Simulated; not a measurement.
# Tb2Pt2Ge4, r2SCAN: a self-consistent calculation at fixed positions

Program: an electronic-structure code (development build), plane waves with its own PAW datasets. The cell is a known structure type with other elements put in, then strained and with its atoms displaced. It was generated, and needn't be a real material.

## Input

Lengths are in Å, energies in eV and positions fractional. Keys for the starting density, mixing and convergence are left out.

```yaml
crystal:
  lattice:
    - [4.461686, -0.08744, -0.197984]
    - [2.401299, -8.446199, -0.057404]
    - [0.195676, 0.021085, -4.473661]
  atoms:
    - { symbol: Tb, position: [0.138057, 0.751252, 0.710239] }
    - { symbol: Tb, position: [0.838749, 0.210479, 0.249895] }
    - { symbol: Pt, position: [0.287164, 0.374955, 0.768665] }
    - { symbol: Pt, position: [0.724671, 0.620291, 0.188606] }
    - { symbol: Ge, position: [0.787256, 0.486984, 0.764969] }
    - { symbol: Ge, position: [0.270922, 0.500033, 0.233705] }
    - { symbol: Ge, position: [0.410628, 0.127419, 0.740297] }
    - { symbol: Ge, position: [0.531535, 0.926927, 0.29717] }
kpoints:
  mp_grid: { grid: [4, 2, 4], shift: [0.0, 0.0, 0.5] }
magnetization:
  spin_polarized: false
scf:
  occupations: { method: fermi_dirac, width: 0.0203 }
  lower_state_search: standard
hamiltonian:
  pseudopotentials: { kind: paw }
  xc: r2scan
basis:
  ecutwfc: 500
```

## Result

- Free energy: -62191.1500 eV per cell, -7773.8938 eV per atom (its zero depends on the PAW datasets)
- Energy extrapolated to zero smearing: -62191.1433 eV per cell
- Valence electrons: 130
- k-points at the start of the run: 16
- Spin: not polarised

Electrons near each atom are the smooth valence density's integral over a sphere (radii in Å: Tb 1.40, Pt 1.40, Ge 1.40). The spheres may overlap, only waves up to 11 Å⁻¹ are summed, and the values aren't ionic charges.

| Atom | Electrons |
|---|---|
| Tb 1 | 16.75 |
| Tb 2 | 16.74 |
| Pt 3 | 17.77 |
| Pt 4 | 17.37 |
| Ge 5 | 13.81 |
| Ge 6 | 13.47 |
| Ge 7 | 13.49 |
| Ge 8 | 12.89 |

Long-wave Fourier components of the smooth valence density, as its integral over the cell times exp(-iG·r), in electrons:

| h k l | d, Å | Re | Im |
|---|---|---|---|
| 0 1 0 | 8.397 | -25.0 | -4.50 |
| 0 0 1 | 4.460 | 1.55 | 0.91 |
| 1 1 0 | 4.342 | -12.8 | 5.00 |
| 1 0 0 | 4.255 | -8.27 | -2.58 |
| 0 2 0 | 4.199 | 3.13 | -7.10 |
| 0 1 -1 | 3.959 | -15.1 | 3.34 |
| 0 1 1 | 3.919 | -5.58 | -7.56 |
| 1 2 0 | 3.552 | 1.38 | -0.93 |
| 1 -1 0 | 3.415 | -10.7 | -3.57 |
| 1 1 1 | 3.249 | -17.2 | -9.70 |
| 1 0 1 | 3.223 | 29.3 | 9.78 |
| 0 2 -1 | 3.076 | 14.7 | 3.36 |
| 0 2 1 | 3.039 | -7.91 | -12.2 |
| 1 1 -1 | 2.990 | 11.7 | 2.15 |

This state isn't known to be the ground state.
